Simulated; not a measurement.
# Pr4Pb2Zn10, PBE: a self-consistent calculation at fixed positions

Program: an electronic-structure code (development build), plane waves with its own PAW datasets. The cell is strained, with displaced atoms. It was generated, and needn't be a real material.

## Input

Lengths are in Å, energies in eV and positions fractional. Keys for the starting density, mixing and convergence are left out.

```yaml
crystal:
  lattice:
    - [4.577593, 0.006899, 0.001501]
    - [2.275943, -8.017563, -0.12416]
    - [-0.003068, -0.137047, -9.383178]
  atoms:
    - { symbol: Pr, position: [0.796452, 0.407143, 0.748948] }
    - { symbol: Pr, position: [0.207463, 0.593579, 0.24493] }
    - { symbol: Pr, position: [0.009373, 0.996227, 0.996076] }
    - { symbol: Pr, position: [0.000981, 0.995483, 0.50228] }
    - { symbol: Pb, position: [0.437899, 0.114257, 0.756256] }
    - { symbol: Pb, position: [0.545827, 0.894427, 0.251613] }
    - { symbol: Zn, position: [0.185624, 0.627601, 0.898021] }
    - { symbol: Zn, position: [0.811378, 0.376686, 0.393392] }
    - { symbol: Zn, position: [0.813993, 0.369451, 0.106341] }
    - { symbol: Zn, position: [0.193879, 0.626983, 0.606838] }
    - { symbol: Zn, position: [0.344625, 0.317849, 0.986439] }
    - { symbol: Zn, position: [0.666461, 0.679445, 0.477234] }
    - { symbol: Zn, position: [0.672605, 0.678636, 0.016875] }
    - { symbol: Zn, position: [0.325857, 0.313804, 0.524036] }
    - { symbol: Zn, position: [0.599948, 0.786515, 0.748877] }
    - { symbol: Zn, position: [0.374045, 0.21355, 0.247557] }
kpoints:
  mp_grid: { grid: [4, 3, 2], shift: [0.0, 0.0, 0.0] }
magnetization:
  spin_polarized: false
scf:
  occupations: { method: fermi_dirac, width: 0.0612 }
  lower_state_search: "off"
hamiltonian:
  pseudopotentials: { kind: paw }
  xc: pbe
basis:
  ecutwfc: 420
```

## Result

- Free energy: -84743.6482 eV per cell, -5296.4780 eV per atom (its zero depends on the PAW datasets)
- Energy extrapolated to zero smearing: -84743.1849 eV per cell
- Valence electrons: 200
- k-points at the start of the run: 14
- Spin: not polarised

Electrons near each atom are the smooth valence density's integral over a sphere (radii in Å: Pr 1.40, Pb 1.40, Zn 1.40). The spheres may overlap, only waves up to 11 Å⁻¹ are summed, and the values aren't ionic charges.

| Atom | Electrons |
|---|---|
| Pr 1 | 10.44 |
| Pr 2 | 10.45 |
| Pr 3 | 10.39 |
| Pr 4 | 10.34 |
| Pb 5 | 12.28 |
| Pb 6 | 12.26 |
| Zn 7 | 11.30 |
| Zn 8 | 11.32 |
| Zn 9 | 11.30 |
| Zn 10 | 11.31 |
| Zn 11 | 11.40 |
| Zn 12 | 11.37 |
| Zn 13 | 11.37 |
| Zn 14 | 11.34 |
| Zn 15 | 11.24 |
| Zn 16 | 11.27 |

Long-wave Fourier components of the smooth valence density, as its integral over the cell times exp(-iG·r), in electrons:

| h k l | d, Å | Re | Im |
|---|---|---|---|
| 0 0 1 | 9.380 | 1.14 | 0.07 |
| 0 1 0 | 8.018 | -22.1 | -0.16 |
| 0 1 1 | 6.188 | -9.16 | -0.22 |
| 0 1 -1 | 6.006 | 8.97 | -0.77 |
| 0 0 2 | 4.690 | 7.88 | -0.64 |
| 1 0 0 | 4.405 | -17.7 | -2.62 |
| 1 1 0 | 4.398 | -20.5 | -2.17 |
| 0 1 2 | 4.103 | -14.4 | 2.18 |
| 0 2 0 | 4.009 | -18.5 | -0.24 |
| 1 0 -1 | 4.001 | -5.47 | 0.06 |
| 0 1 -2 | 3.996 | -11.4 | -0.42 |
| 1 1 1 | 3.994 | -5.56 | 2.53 |
| 1 0 1 | 3.974 | 4.67 | -0.76 |
| 1 1 -1 | 3.970 | 6.50 | 0.52 |

This state isn't known to be the ground state.
